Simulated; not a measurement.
# Mn2Sb2S4Br2, r2SCAN: a self-consistent calculation at fixed positions

Program: an electronic-structure code (development build), plane waves with its own PAW datasets. The cell is a slab in vacuum. It was generated, and needn't be a real material.

## Input

Lengths are in Å, energies in eV and positions fractional. Keys for the starting density, mixing and convergence are left out.

```yaml
crystal:
  lattice:
    - [4.08347, 0.0, 0.0]
    - [-0.363883, -9.782336, 0.0]
    - [0.0, 0.0, 22.71404255]
  atoms:
    - { symbol: Mn, position: [0.876659, 0.509149, 0.41545354], spin: 4.5 }
    - { symbol: Sb, position: [0.932028, 0.851111, 0.57155267], spin: 0.0 }
    - { symbol: Sb, position: [0.408246, 0.2326, 0.52611696], spin: 0.0 }
    - { symbol: S, position: [0.89516, 0.783103, 0.37421784], spin: 0.0 }
    - { symbol: S, position: [0.876351, 0.269448, 0.45677106], spin: 0.0 }
    - { symbol: Br, position: [0.903548, 0.480013, 0.62578216], spin: 0.0 }
    - { symbol: Br, position: [0.423153, 0.589965, 0.48984823], spin: 0.0 }
    - { symbol: S, position: [0.928311, 0.111395, 0.61381409], spin: 0.0 }
    - { symbol: S, position: [0.389544, 0.981097, 0.49416663], spin: 0.0 }
    - { symbol: Mn, position: [0.882071, 0.013735, 0.41695022], spin: 4.5 }
kpoints:
  mp_grid: { grid: [5, 2, 1], shift: [0.0, 0.0, 0.0] }
magnetization:
  spin_polarized: true
scf:
  occupations: { method: fermi_dirac }
hamiltonian:
  pseudopotentials: { kind: paw }
  xc: r2scan
efield:
  axis: 3
  dipole_correction: true
basis:
  ecutwfc: 500
```

## Result

- Free energy: -30015.3561 eV per cell, -3001.5356 eV per atom (its zero depends on the PAW datasets)
- Energy extrapolated to zero smearing: -30015.2946 eV per cell
- Valence electrons: 98
- k-points at the start of the run: 6
- Spin: collinear
- Total spin moment of the cell: about 9.0 μB

Electrons near each atom are the smooth valence density's integral over a sphere (radii in Å: Mn 1.40, Sb 1.40, S 1.32, Br 1.40). The spheres may overlap, only waves up to 11 Å⁻¹ are summed, and the values aren't ionic charges. The spin moments are the program's own, from other spheres that don't overlap.

| Atom | Electrons | Spin moment, μB |
|---|---|---|
| Mn 1 | 13.61 | 4.42 |
| Sb 2 | 12.70 | -0.21 |
| Sb 3 | 12.83 | 0.00 |
| S 4 | 5.09 | -0.26 |
| S 5 | 5.38 | -0.04 |
| Br 6 | 5.89 | 0.28 |
| Br 7 | 6.05 | 0.07 |
| S 8 | 5.01 | 0.07 |
| S 9 | 5.26 | -0.02 |
| Mn 10 | 13.72 | 4.29 |

Long-wave Fourier components of the smooth valence density, as its integral over the cell times exp(-iG·r), in electrons:

| h k l | d, Å | Re | Im |
|---|---|---|---|
| 0 0 1 | 22.714 | -85.6 | -3.64 |
| 0 0 2 | 11.357 | 54.3 | 6.92 |
| 0 1 0 | 9.782 | 8.13 | -3.21 |
| 0 1 1 | 8.985 | -4.79 | 5.95 |
| 0 1 -1 | 8.985 | -10.9 | 2.91 |
| 0 0 3 | 7.571 | -18.3 | -8.85 |
| 0 1 2 | 7.412 | 3.73 | -11.3 |
| 0 1 -2 | 7.412 | 9.57 | -3.22 |
| 0 1 3 | 5.987 | -4.86 | 17.2 |
| 0 1 -3 | 5.987 | -3.53 | 2.74 |
| 0 0 4 | 5.678 | -8.85 | 8.02 |
| 0 1 4 | 4.911 | 5.57 | -20.5 |
| 0 1 -4 | 4.911 | -4.30 | -1.80 |
| 0 2 0 | 4.891 | 13.6 | 1.28 |

This state isn't known to be the ground state.
